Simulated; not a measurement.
# KNdS2, PBE: a self-consistent calculation at fixed positions

Program: an electronic-structure code (development build), plane waves with its own PAW datasets. The cell is strained, with displaced atoms. It was generated, and needn't be a real material.

## Input

Lengths are in Å, energies in eV and positions fractional. Keys for the starting density, mixing and convergence are left out.

```yaml
crystal:
  lattice:
    - [4.172554, -0.029572, 0.018092]
    - [-2.111887, 3.698571, -0.03508]
    - [-2.063085, 1.189997, 7.454663]
  atoms:
    - { symbol: K, position: [0.073592, 0.087158, 0.022876] }
    - { symbol: Nd, position: [0.541699, 0.539084, 0.490717] }
    - { symbol: S, position: [0.393664, 0.86305, 0.714308] }
    - { symbol: S, position: [0.774571, 0.217669, 0.280689] }
kpoints:
  mp_grid: { grid: [5, 5, 3], shift: [0.5, 0.0, 0.5] }
magnetization:
  spin_polarized: false
scf:
  occupations: { method: fermi_dirac }
  lower_state_search: "off"
hamiltonian:
  pseudopotentials: { kind: paw }
  xc: pbe
basis:
  ecutwfc: 420
```

## Result

- Free energy: -10678.1822 eV per cell, -2669.5456 eV per atom (its zero depends on the PAW datasets)
- Energy extrapolated to zero smearing: -10677.8552 eV per cell
- Valence electrons: 35
- k-points at the start of the run: 38
- Spin: not polarised

Electrons near each atom are the smooth valence density's integral over a sphere (radii in Å: K 1.40, Nd 1.40, S 1.32). The spheres may overlap, only waves up to 11 Å⁻¹ are summed, and the values aren't ionic charges.

| Atom | Electrons |
|---|---|
| K 1 | 7.87 |
| Nd 2 | 11.44 |
| S 3 | 5.29 |
| S 4 | 5.36 |

Long-wave Fourier components of the smooth valence density, as its integral over the cell times exp(-iG·r), in electrons:

| h k l | d, Å | Re | Im |
|---|---|---|---|
| 0 0 1 | 7.472 | -6.37 | -1.84 |
| 0 0 2 | 3.736 | 7.19 | -0.94 |
| 0 1 0 | 3.643 | 0.36 | -1.94 |
| 1 -1 -1 | 3.596 | -1.36 | 1.63 |
| 1 0 0 | 3.563 | -4.62 | 0.75 |
| 1 -1 0 | 3.487 | 6.93 | 2.21 |
| 0 1 1 | 3.485 | 5.59 | -3.55 |
| 1 0 -1 | 3.435 | 7.89 | -1.30 |
| 0 1 -1 | 3.098 | 15.5 | -5.26 |
| 1 -1 -2 | 3.040 | 16.3 | -0.61 |
| 1 0 1 | 3.035 | 15.5 | -6.92 |
| 1 -1 1 | 2.852 | 0.06 | -0.91 |
| 0 1 2 | 2.826 | -2.96 | -2.73 |
| 1 0 -2 | 2.811 | 1.90 | -0.41 |

This state isn't known to be the ground state.
